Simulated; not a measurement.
# Au4Sb8Na4, r2SCAN: a self-consistent calculation at fixed positions

Program: an electronic-structure code (development build), plane waves with its own PAW datasets. The cell is a known structure type with other elements put in, at an estimated volume. It was generated, and needn't be a real material.

## Input

Lengths are in Å, energies in eV and positions fractional. Keys for the starting density, mixing and convergence are left out.

```yaml
crystal:
  lattice:
    - [7.205452, 0.0, 0.0]
    - [0.0, 8.630877, 0.0]
    - [-1.820544, 0.0, 6.686868]
  atoms:
    - { symbol: Au, position: [0.2176, 0.6311, 0.0087] }
    - { symbol: Au, position: [0.7824, 0.1311, 0.4913] }
    - { symbol: Au, position: [0.7824, 0.3689, 0.9913] }
    - { symbol: Au, position: [0.2176, 0.8689, 0.5087] }
    - { symbol: Sb, position: [0.4157, 0.8314, 0.2506] }
    - { symbol: Sb, position: [0.5843, 0.3314, 0.2494] }
    - { symbol: Sb, position: [0.5843, 0.1686, 0.7494] }
    - { symbol: Sb, position: [0.4157, 0.6686, 0.7506] }
    - { symbol: Na, position: [0.275, 0.366, 0.488] }
    - { symbol: Na, position: [0.725, 0.866, 0.012] }
    - { symbol: Na, position: [0.725, 0.634, 0.512] }
    - { symbol: Na, position: [0.275, 0.134, 0.988] }
    - { symbol: Sb, position: [0.9795, 0.5764, 0.2122] }
    - { symbol: Sb, position: [0.0205, 0.0764, 0.2878] }
    - { symbol: Sb, position: [0.0205, 0.4236, 0.7878] }
    - { symbol: Sb, position: [0.9795, 0.9236, 0.7122] }
kpoints:
  mp_grid: { grid: [3, 2, 3], shift: [0.0, 0.5, 0.0] }
magnetization:
  spin_polarized: false
scf:
  occupations: { method: gaussian, width: 0.0993 }
  lower_state_search: "off"
hamiltonian:
  pseudopotentials: { kind: paw }
  xc: r2scan
basis:
  ecutwfc: 500
```

## Result

- Free energy: -110599.9569 eV per cell, -6912.4973 eV per atom (its zero depends on the PAW datasets)
- Energy extrapolated to zero smearing: -110599.9346 eV per cell
- Valence electrons: 232
- k-points at the start of the run: 5
- Spin: not polarised

Electrons near each atom are the smooth valence density's integral over a sphere (radii in Å: Au 1.40, Sb 1.40, Na 1.40). The spheres may overlap, only waves up to 11 Å⁻¹ are summed, and the values aren't ionic charges.

| Atom | Electrons |
|---|---|
| Au 1 | 18.18 |
| Au 2 | 18.18 |
| Au 3 | 18.18 |
| Au 4 | 18.18 |
| Sb 5 | 13.18 |
| Sb 6 | 13.18 |
| Sb 7 | 13.18 |
| Sb 8 | 13.18 |
| Na 9 | 8.32 |
| Na 10 | 8.32 |
| Na 11 | 8.32 |
| Na 12 | 8.32 |
| Sb 13 | 13.22 |
| Sb 14 | 13.22 |
| Sb 15 | 13.22 |
| Sb 16 | 13.22 |

Long-wave Fourier components of the smooth valence density, as its integral over the cell times exp(-iG·r), in electrons:

| h k l | d, Å | Re | Im |
|---|---|---|---|
| 1 0 0 | 6.952 | 15.6 | 0.00 |
| 1 1 0 | 5.414 | 42.0 | 0.00 |
| 1 -1 0 | 5.414 | -42.0 | 0.00 |
| 0 1 1 | 5.286 | -33.0 | 0.00 |
| 0 1 -1 | 5.286 | -33.0 | 0.00 |
| 1 1 -1 | 4.705 | -8.19 | 0.00 |
| 1 -1 -1 | 4.705 | -8.19 | 0.00 |
| 0 2 0 | 4.315 | -5.55 | 0.00 |
| 1 1 1 | 3.841 | -30.9 | 0.00 |
| 1 -1 1 | 3.841 | -30.9 | 0.00 |
| 1 2 0 | 3.667 | 41.4 | 0.00 |
| 1 -2 0 | 3.667 | 41.4 | 0.00 |
| 0 2 1 | 3.626 | 1.50 | 0.00 |
| 0 2 -1 | 3.626 | -1.50 | 0.00 |

This state isn't known to be the ground state.
